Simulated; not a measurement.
# ReO6YSr2, r2SCAN: a self-consistent calculation at fixed positions

Program: an electronic-structure code (development build), plane waves with its own PAW datasets. The cell matches entry 1534232 of the Crystallography Open Database, at 1.014 times its volume per atom.

## Input

Lengths are in Å, energies in eV and positions fractional. Keys for the starting density, mixing and convergence are left out.

```yaml
crystal:
  lattice:
    - [0.0, 4.117122, 4.117122]
    - [4.117122, 0.0, 4.117122]
    - [4.117122, 4.117122, 0.0]
  atoms:
    - { symbol: Re, position: [0.0, 0.0, 0.0] }
    - { symbol: O, position: [0.75, 0.25, 0.25] }
    - { symbol: O, position: [0.25, 0.75, 0.25] }
    - { symbol: O, position: [0.25, 0.75, 0.75] }
    - { symbol: O, position: [0.75, 0.25, 0.75] }
    - { symbol: O, position: [0.25, 0.25, 0.75] }
    - { symbol: O, position: [0.75, 0.75, 0.25] }
    - { symbol: "Y", position: [0.5, 0.5, 0.5] }
    - { symbol: Sr, position: [0.25, 0.25, 0.25] }
    - { symbol: Sr, position: [0.75, 0.75, 0.75] }
kpoints:
  mp_grid: { grid: [4, 4, 4], shift: [0.0, 0.0, 0.0] }
magnetization:
  spin_polarized: false
scf:
  occupations: { method: fermi_dirac }
  lower_state_search: "off"
hamiltonian:
  pseudopotentials: { kind: paw }
  xc: r2scan
basis:
  ecutwfc: 500
```

## Result

- Free energy: -25273.1903 eV per cell, -2527.3190 eV per atom (its zero depends on the PAW datasets)
- Energy extrapolated to zero smearing: -25273.0982 eV per cell
- Valence electrons: 82
- k-points at the start of the run: 8
- Spin: not polarised

Electrons near each atom are the smooth valence density's integral over a sphere (radii in Å: Re 1.40, O 0.95, Y 1.40, Sr 1.40). The spheres may overlap, only waves up to 11 Å⁻¹ are summed, and the values aren't ionic charges.

| Atom | Electrons |
|---|---|
| Re 1 | 13.75 |
| O 2 | 5.74 |
| O 3 | 5.74 |
| O 4 | 5.74 |
| O 5 | 5.74 |
| O 6 | 5.74 |
| O 7 | 5.74 |
| Y 8 | 9.88 |
| Sr 9 | 7.95 |
| Sr 10 | 7.95 |

Long-wave Fourier components of the smooth valence density, as its integral over the cell times exp(-iG·r), in electrons:

| h k l | d, Å | Re | Im |
|---|---|---|---|
| 0 0 1 | 4.754 | 3.42 | 0.00 |
| 0 1 0 | 4.754 | 3.42 | 0.00 |
| 1 0 0 | 4.754 | 3.42 | 0.00 |
| 1 1 1 | 4.754 | 3.42 | 0.00 |
| 0 1 1 | 4.117 | 15.6 | 0.00 |
| 1 0 1 | 4.117 | 15.6 | 0.00 |
| 1 1 0 | 4.117 | 15.6 | 0.00 |
| 1 2 1 | 2.911 | 12.9 | 0.00 |
| 2 1 1 | 2.911 | 12.9 | 0.00 |
| 0 1 -1 | 2.911 | 12.9 | 0.00 |
| 1 0 -1 | 2.911 | 12.9 | 0.00 |
| 1 1 2 | 2.911 | 12.9 | 0.00 |
| 1 -1 0 | 2.911 | 12.9 | 0.00 |
| 0 1 2 | 2.483 | 2.22 | 0.00 |

This state isn't known to be the ground state.
